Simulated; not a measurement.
# Br6NbCs2, r2SCAN: a self-consistent calculation at fixed positions

Program: an electronic-structure code (development build), plane waves with its own PAW datasets. The cell is a known structure type with other elements put in, then strained and with its atoms displaced. It was generated, and needn't be a real material.

## Input

Lengths are in Å, energies in eV and positions fractional. Keys for the starting density, mixing and convergence are left out.

```yaml
crystal:
  lattice:
    - [7.802042, 0.115249, -0.038637]
    - [-3.801212, 6.761089, 0.156767]
    - [-0.031325, 0.128673, 6.131702]
  atoms:
    - { symbol: Br, position: [0.180961, 0.846513, 0.247195] }
    - { symbol: Br, position: [0.166162, 0.336507, 0.246121] }
    - { symbol: Br, position: [0.663989, 0.826414, 0.254237] }
    - { symbol: Br, position: [0.817326, 0.176388, 0.744124] }
    - { symbol: Br, position: [0.349311, 0.16702, 0.742276] }
    - { symbol: Br, position: [0.817587, 0.661623, 0.742425] }
    - { symbol: Nb, position: [0.99741, 0.997928, 0.001166] }
    - { symbol: Cs, position: [0.662331, 0.336332, 0.273173] }
    - { symbol: Cs, position: [0.346702, 0.668899, 0.739138] }
kpoints:
  mp_grid: { grid: [3, 3, 3], shift: [0.0, 0.5, 0.5] }
magnetization:
  spin_polarized: false
scf:
  occupations: { method: fermi_dirac }
  lower_state_search: "off"
hamiltonian:
  pseudopotentials: { kind: paw }
  xc: r2scan
basis:
  ecutwfc: 500
```

## Result

- Free energy: -32705.2157 eV per cell, -3633.9129 eV per atom (its zero depends on the PAW datasets)
- Energy extrapolated to zero smearing: -32705.0923 eV per cell
- Valence electrons: 73
- k-points at the start of the run: 14
- Spin: not polarised

Electrons near each atom are the smooth valence density's integral over a sphere (radii in Å: Br 1.40, Nb 1.40, Cs 1.40). The spheres may overlap, only waves up to 11 Å⁻¹ are summed, and the values aren't ionic charges.

| Atom | Electrons |
|---|---|
| Br 1 | 6.06 |
| Br 2 | 6.05 |
| Br 3 | 6.06 |
| Br 4 | 6.05 |
| Br 5 | 6.05 |
| Br 6 | 6.05 |
| Nb 7 | 10.71 |
| Cs 8 | 6.68 |
| Cs 9 | 6.67 |

Long-wave Fourier components of the smooth valence density, as its integral over the cell times exp(-iG·r), in electrons:

| h k l | d, Å | Re | Im |
|---|---|---|---|
| 1 0 0 | 6.857 | 7.24 | 1.00 |
| 0 1 0 | 6.812 | 9.55 | -0.16 |
| 1 -1 0 | 6.684 | 9.69 | -0.49 |
| 0 0 1 | 6.128 | 8.54 | 0.03 |
| 0 1 1 | 4.652 | 8.93 | 0.11 |
| 1 0 1 | 4.595 | 9.46 | -1.87 |
| 1 -1 -1 | 4.585 | 10.1 | 1.34 |
| 1 0 -1 | 4.544 | 10.2 | 0.50 |
| 0 1 -1 | 4.465 | 10.0 | 0.88 |
| 1 -1 1 | 4.451 | 8.74 | -0.20 |
| 1 1 0 | 3.976 | 8.95 | -1.02 |
| 2 -1 0 | 3.900 | 8.96 | 0.78 |
| 1 -2 0 | 3.875 | 8.89 | -2.30 |
| 2 0 0 | 3.429 | -7.16 | 0.20 |

This state isn't known to be the ground state.
